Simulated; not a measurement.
# As4Zr2, r2SCAN: a self-consistent calculation at fixed positions

Program: an electronic-structure code (development build), plane waves with its own PAW datasets. The cell is a known structure type with other elements put in, at an estimated volume. It was generated, and needn't be a real material.

## Input

Lengths are in Å, energies in eV and positions fractional. Keys for the starting density, mixing and convergence are left out.

```yaml
crystal:
  lattice:
    - [3.870577, 0.0, 0.0]
    - [0.0, 3.870577, 0.0]
    - [0.0, 0.0, 8.122908]
  atoms:
    - { symbol: As, position: [0.0, 0.0, 0.0] }
    - { symbol: As, position: [0.5, 0.5, 0.0] }
    - { symbol: As, position: [0.5, 0.0, 0.64] }
    - { symbol: As, position: [0.0, 0.5, 0.36] }
    - { symbol: Zr, position: [0.5, 0.0, 0.28] }
    - { symbol: Zr, position: [0.0, 0.5, 0.72] }
kpoints:
  mp_grid: { grid: [5, 5, 3], shift: [0.0, 0.0, 0.0] }
magnetization:
  spin_polarized: false
scf:
  occupations: { method: fermi_dirac }
  lower_state_search: "off"
hamiltonian:
  pseudopotentials: { kind: paw }
  xc: r2scan
basis:
  ecutwfc: 500
```

## Result

- Free energy: -27853.7158 eV per cell, -4642.2860 eV per atom (its zero depends on the PAW datasets)
- Energy extrapolated to zero smearing: -27853.6942 eV per cell
- Valence electrons: 84
- k-points at the start of the run: 12
- Spin: not polarised

Electrons near each atom are the smooth valence density's integral over a sphere (radii in Å: As 1.40, Zr 1.40). The spheres may overlap, only waves up to 11 Å⁻¹ are summed, and the values aren't ionic charges.

| Atom | Electrons |
|---|---|
| As 1 | 14.10 |
| As 2 | 14.10 |
| As 3 | 14.20 |
| As 4 | 14.20 |
| Zr 5 | 9.86 |
| Zr 6 | 9.86 |

Long-wave Fourier components of the smooth valence density, as the integral over the cell of the density times exp(-iG·r), in electrons:

| h k l | d, Å | Re | Im |
|---|---|---|---|
| 0 0 1 | 8.123 | 6.13 | 0.00 |
| 0 0 2 | 4.061 | 4.68 | 0.00 |
| 0 1 1 | 3.494 | 0.00 | 3.60 |
| 0 1 -1 | 3.494 | 0.00 | -3.60 |
| 1 0 1 | 3.494 | 0.00 | -3.60 |
| 1 0 -1 | 3.494 | 0.00 | 3.60 |
| 0 1 2 | 2.802 | 0.00 | -15.0 |
| 0 1 -2 | 2.802 | 0.00 | 15.0 |
| 1 0 2 | 2.802 | 0.00 | 15.0 |
| 1 0 -2 | 2.802 | 0.00 | -15.0 |
| 1 1 0 | 2.737 | -10.4 | 0.00 |
| 1 -1 0 | 2.737 | -10.4 | 0.00 |
| 0 0 3 | 2.708 | 40.5 | 0.00 |
| 1 1 1 | 2.594 | 31.5 | 0.00 |

This state isn't known to be the ground state.
